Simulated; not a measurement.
# V2Y2O8, r2SCAN +U: a self-consistent calculation at fixed positions

Program: an electronic-structure code (development build), plane waves with its own PAW datasets. The cell matches entry 1527821 of the Crystallography Open Database, at 1.025 times its volume per atom.

## Input

Lengths are in Å, energies in eV and positions fractional. Keys for the starting density, mixing and convergence are left out.

```yaml
crystal:
  lattice:
    - [-3.579044, 3.579044, 3.160649]
    - [3.579044, -3.579044, 3.160649]
    - [3.579044, 3.579044, -3.160649]
  atoms:
    - { symbol: V, position: [0.5, 0.5, 0.0] }
    - { symbol: V, position: [0.25, 0.75, 0.5] }
    - { symbol: "Y", position: [0.0, 0.0, 0.0] }
    - { symbol: "Y", position: [0.75, 0.25, 0.5] }
    - { symbol: O, position: [0.54, 0.35, 0.19] }
    - { symbol: O, position: [0.1, 0.41, 0.31] }
    - { symbol: O, position: [0.16, 0.35, 0.81] }
    - { symbol: O, position: [0.1, 0.79, 0.69] }
    - { symbol: O, position: [0.21, 0.9, 0.31] }
    - { symbol: O, position: [0.65, 0.46, 0.81] }
    - { symbol: O, position: [0.59, 0.9, 0.69] }
    - { symbol: O, position: [0.65, 0.84, 0.19] }
kpoints:
  mp_grid: { grid: [4, 4, 4], shift: [0.0, 0.0, 0.0] }
magnetization:
  spin_polarized: false
scf:
  occupations: { method: fermi_dirac }
  lower_state_search: "off"
hamiltonian:
  pseudopotentials: { kind: paw }
  xc: r2scan
  hubbard:
    projectors: all-electron-ortho-atomic
    sites: [{ species: V, l: d, u_eff: 1.21 }]
basis:
  ecutwfc: 500
```

## Result

- Free energy: -18117.2152 eV per cell, -1509.7679 eV per atom (its zero depends on the PAW datasets)
- Energy extrapolated to zero smearing: -18117.2152 eV per cell
- Valence electrons: 96
- k-points at the start of the run: 13
- Spin: not polarised

Electrons near each atom are the smooth valence density's integral over a sphere (radii in Å: V 1.40, Y 1.40, O 0.95). The spheres may overlap, only waves up to 11 Å⁻¹ are summed, and the values aren't ionic charges.

| Atom | Electrons |
|---|---|
| V 1 | 15.62 |
| V 2 | 15.62 |
| Y 3 | 8.75 |
| Y 4 | 8.75 |
| O 5 | 5.81 |
| O 6 | 5.81 |
| O 7 | 5.81 |
| O 8 | 5.81 |
| O 9 | 5.81 |
| O 10 | 5.81 |
| O 11 | 5.81 |
| O 12 | 5.81 |

Eigenvalues of the Hubbard occupation matrices (for one spin):

- V 1 3d: 0.29 0.30 0.35 0.35 0.35
- V 2 3d: 0.29 0.30 0.35 0.35 0.35

Long-wave Fourier components of the smooth valence density, as its integral over the cell times exp(-iG·r), in electrons:

| h k l | d, Å | Re | Im |
|---|---|---|---|
| 0 1 0 | 4.738 | -5.95 | 5.95 |
| 0 1 -1 | 4.738 | -5.95 | -5.95 |
| 1 0 0 | 4.738 | -5.95 | -5.95 |
| 1 0 -1 | 4.738 | -5.95 | 5.95 |
| 1 -1 1 | 3.579 | 35.7 | 0.00 |
| 1 -1 -1 | 3.579 | 35.7 | 0.00 |
| 0 1 1 | 2.856 | -8.84 | -8.84 |
| 0 1 -2 | 2.856 | -8.84 | 8.84 |
| 1 0 1 | 2.856 | -8.84 | 8.84 |
| 1 0 -2 | 2.856 | -8.84 | -8.84 |
| 1 -2 0 | 2.856 | -8.84 | 8.84 |
| 1 -2 1 | 2.856 | -8.84 | -8.84 |
| 2 -1 0 | 2.856 | -8.84 | 8.84 |
| 2 -1 -1 | 2.856 | -8.84 | -8.84 |

This state isn't known to be the ground state.
